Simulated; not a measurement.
# Rh3V, PBE0: a self-consistent calculation at fixed positions

Program: an electronic-structure code (development build), plane waves with its own PAW datasets. The cell is a known structure type with other elements put in, at an estimated volume. It was generated, and needn't be a real material.

## Input

Lengths are in Å, energies in eV and positions fractional. Keys for the starting density, mixing and convergence are left out.

```yaml
crystal:
  lattice:
    - [3.747996, 0.0, 0.0]
    - [0.0, 3.747996, 0.0]
    - [0.0, 0.0, 3.747996]
  atoms:
    - { symbol: Rh, position: [0.0, 0.5, 0.5] }
    - { symbol: Rh, position: [0.5, 0.0, 0.5] }
    - { symbol: Rh, position: [0.5, 0.5, 0.0] }
    - { symbol: V, position: [0.0, 0.0, 0.0] }
kpoints:
  mp_grid: { grid: [3, 3, 3], shift: [0, 0, 0] }
magnetization:
  spin_polarized: false
scf:
  occupations: { method: fermi_dirac }
hamiltonian:
  pseudopotentials: { kind: paw }
  xc: pbe0
basis:
  ecutwfc: 420
```

## Result

The hybrid ran on the mesh above. Its free energy and density were then corrected to a 5×5×5 mesh, by adding the change that a PBE run showed between the two meshes.

- Free energy: -22125.3641 eV per cell, -5531.3410 eV per atom (its zero depends on the PAW datasets)
- Valence electrons: 64
- k-points at the start of the run: 4
- Spin: not polarised

Electrons near each atom are the smooth valence density's integral over a sphere (radii in Å: Rh 1.40, V 1.40). The spheres may overlap, only waves up to 11 Å⁻¹ are summed, and the values aren't ionic charges.

| Atom | Electrons |
|---|---|
| Rh 1 | 16.63 |
| Rh 2 | 16.63 |
| Rh 3 | 16.63 |
| V 4 | 12.39 |

Long-wave Fourier components of the smooth valence density, as its integral over the cell times exp(-iG·r), in electrons:

| h k l | d, Å | Re | Im |
|---|---|---|---|
| 0 0 1 | 3.748 | -3.01 | 0.00 |
| 0 1 0 | 3.748 | -3.01 | 0.00 |
| 1 0 0 | 3.748 | -3.01 | 0.00 |
| 0 1 1 | 2.650 | -2.08 | 0.00 |
| 0 1 -1 | 2.650 | -2.08 | 0.00 |
| 1 0 1 | 2.650 | -2.08 | 0.00 |
| 1 0 -1 | 2.650 | -2.08 | 0.00 |
| 1 1 0 | 2.650 | -2.08 | 0.00 |
| 1 -1 0 | 2.650 | -2.08 | 0.00 |
| 1 1 1 | 2.164 | 28.3 | 0.00 |
| 1 1 -1 | 2.164 | 28.3 | 0.00 |
| 1 -1 1 | 2.164 | 28.3 | 0.00 |
| 1 -1 -1 | 2.164 | 28.3 | 0.00 |
| 0 0 2 | 1.874 | 23.0 | 0.00 |

This state isn't known to be the ground state.
